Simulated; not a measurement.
# Sr2InTaO6, a composed functional: a self-consistent calculation at fixed positions

Program: an electronic-structure code (development build), plane waves with its own PAW datasets. The cell is a slab in vacuum. It was generated, and needn't be a real material.

## Input

Lengths are in Å, energies in eV and positions fractional. Keys for the starting density, mixing and convergence are left out.

```yaml
crystal:
  lattice:
    - [5.835173, 0.0, 0.0]
    - [2.936342, -4.970703, 0.0]
    - [0.0, 0.0, 13.267904]
  atoms:
    - { symbol: Sr, position: [0.289639, 0.304595, 0.040491] }
    - { symbol: Sr, position: [0.945395, 0.951451, 0.211994] }
    - { symbol: In, position: [0.279513, 0.276013, 0.295193] }
    - { symbol: Ta, position: [0.631947, 0.631908, 0.124739] }
    - { symbol: O, position: [0.476313, 0.463561, 0.223336] }
    - { symbol: O, position: [0.301606, 0.770606, 0.038073] }
    - { symbol: O, position: [0.789656, 0.784721, 0.045215] }
    - { symbol: O, position: [0.960083, 0.430957, 0.221818] }
    - { symbol: O, position: [0.7685, 0.299283, 0.054047] }
    - { symbol: O, position: [0.446847, 0.975944, 0.203804] }
kpoints:
  mp_grid: { grid: [4, 4, 1], shift: [0.5, 0.0, 0.0] }
magnetization:
  spin_polarized: false
scf:
  occupations: { method: fermi_dirac }
  lower_state_search: "off"
hamiltonian:
  pseudopotentials: { kind: paw }
  xc: { exchange: r2scan, correlation: pbesol }
basis:
  ecutwfc: 500
```

## Result

- Free energy: -26126.8924 eV per cell, -2612.6892 eV per atom (its zero depends on the PAW datasets)
- Energy extrapolated to zero smearing: -26126.8195 eV per cell
- Valence electrons: 82
- k-points at the start of the run: 8
- Spin: not polarised

Electrons near each atom are the smooth valence density's integral over a sphere (radii in Å: Sr 1.40, In 1.40, Ta 1.40, O 0.95). The spheres may overlap, only waves up to 11 Å⁻¹ are summed, and the values aren't ionic charges.

| Atom | Electrons |
|---|---|
| Sr 1 | 7.92 |
| Sr 2 | 7.95 |
| In 3 | 11.99 |
| Ta 4 | 11.91 |
| O 5 | 5.68 |
| O 6 | 5.60 |
| O 7 | 5.71 |
| O 8 | 5.80 |
| O 9 | 5.68 |
| O 10 | 5.83 |

Long-wave Fourier components of the smooth valence density, as the integral over the cell of the density times exp(-iG·r), in electrons:

| h k l | d, Å | Re | Im |
|---|---|---|---|
| 0 0 1 | 13.268 | 37.8 | -54.8 |
| 0 0 2 | 6.634 | -10.7 | -29.1 |
| 1 1 0 | 5.041 | -9.44 | -4.26 |
| 1 0 0 | 5.024 | -8.67 | -2.88 |
| 0 1 0 | 4.971 | -8.60 | -4.46 |
| 1 1 1 | 4.712 | -1.19 | 2.17 |
| 1 1 -1 | 4.712 | 4.42 | -14.1 |
| 1 0 1 | 4.699 | -8.28 | 12.1 |
| 1 0 -1 | 4.699 | -1.94 | 1.25 |
| 0 1 1 | 4.655 | -10.4 | 12.6 |
| 0 1 -1 | 4.655 | 1.58 | 1.75 |
| 0 0 3 | 4.423 | 2.57 | 1.13 |
| 1 1 2 | 4.013 | -3.83 | -5.31 |
| 1 1 -2 | 4.013 | 15.2 | 2.58 |

This state isn't known to be the ground state.
